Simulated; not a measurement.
# K2IrCl6, PBE: a self-consistent calculation at fixed positions

Program: an electronic-structure code (development build), plane waves with its own PAW datasets. The cell is a known structure type with other elements put in, then strained and with its atoms displaced. It was generated, and needn't be a real material.

## Input

Lengths are in Å, energies in eV and positions fractional. Keys for the starting density, mixing and convergence are left out.

```yaml
crystal:
  lattice:
    - [0.048395, 4.868307, 4.934289]
    - [4.919915, 0.009712, 4.972972]
    - [4.907269, 4.894344, 0.022358]
  atoms:
    - { symbol: K, position: [0.232315, 0.271833, 0.258756] }
    - { symbol: K, position: [0.77532, 0.74604, 0.751729] }
    - { symbol: Ir, position: [0.00253, 0.005467, 0.024529] }
    - { symbol: Cl, position: [0.758385, 0.246695, 0.224075] }
    - { symbol: Cl, position: [0.24749, 0.742099, 0.232062] }
    - { symbol: Cl, position: [0.238335, 0.750996, 0.753561] }
    - { symbol: Cl, position: [0.743571, 0.248283, 0.761599] }
    - { symbol: Cl, position: [0.243552, 0.225562, 0.771003] }
    - { symbol: Cl, position: [0.773846, 0.74757, 0.230224] }
kpoints:
  mp_grid: { grid: [3, 3, 3], shift: [0.5, 0.0, 0.0] }
magnetization:
  spin_polarized: false
scf:
  occupations: { method: fermi_dirac }
  lower_state_search: "off"
hamiltonian:
  pseudopotentials: { kind: paw }
  xc: pbe
basis:
  ecutwfc: 420
```

## Result

- Free energy: -21497.7779 eV per cell, -2388.6420 eV per atom (its zero depends on the PAW datasets)
- Energy extrapolated to zero smearing: -21497.6675 eV per cell
- Valence electrons: 77
- k-points at the start of the run: 14
- Spin: not polarised

Electrons near each atom are the smooth valence density's integral over a sphere (radii in Å: K 1.40, Ir 1.40, Cl 1.28). The spheres may overlap, only waves up to 11 Å⁻¹ are summed, and the values aren't ionic charges.

| Atom | Electrons |
|---|---|
| K 1 | 7.80 |
| K 2 | 7.80 |
| Ir 3 | 16.09 |
| Cl 4 | 6.35 |
| Cl 5 | 6.30 |
| Cl 6 | 6.16 |
| Cl 7 | 6.16 |
| Cl 8 | 6.26 |
| Cl 9 | 6.20 |

Long-wave Fourier components of the smooth valence density, as the integral over the cell of the density times exp(-iG·r), in electrons:

| h k l | d, Å | Re | Im |
|---|---|---|---|
| 1 1 1 | 5.692 | 15.6 | -2.48 |
| 0 1 0 | 5.676 | 13.8 | -0.30 |
| 0 0 1 | 5.658 | 17.4 | -1.94 |
| 1 0 0 | 5.617 | 17.9 | -0.32 |
| 1 1 0 | 4.942 | 10.8 | 0.93 |
| 0 1 1 | 4.889 | 10.4 | -0.76 |
| 1 0 1 | 4.876 | 10.4 | -1.80 |
| 1 2 1 | 3.498 | 13.5 | -5.45 |
| 0 1 -1 | 3.477 | 14.0 | -0.27 |
| 1 1 2 | 3.465 | 13.4 | -7.54 |
| 2 1 1 | 3.465 | 13.5 | -3.82 |
| 1 0 -1 | 3.454 | 13.9 | 2.62 |
| 1 -1 0 | 3.440 | 13.5 | -0.58 |
| 1 2 0 | 2.985 | 8.00 | -1.09 |

This state isn't known to be the ground state.
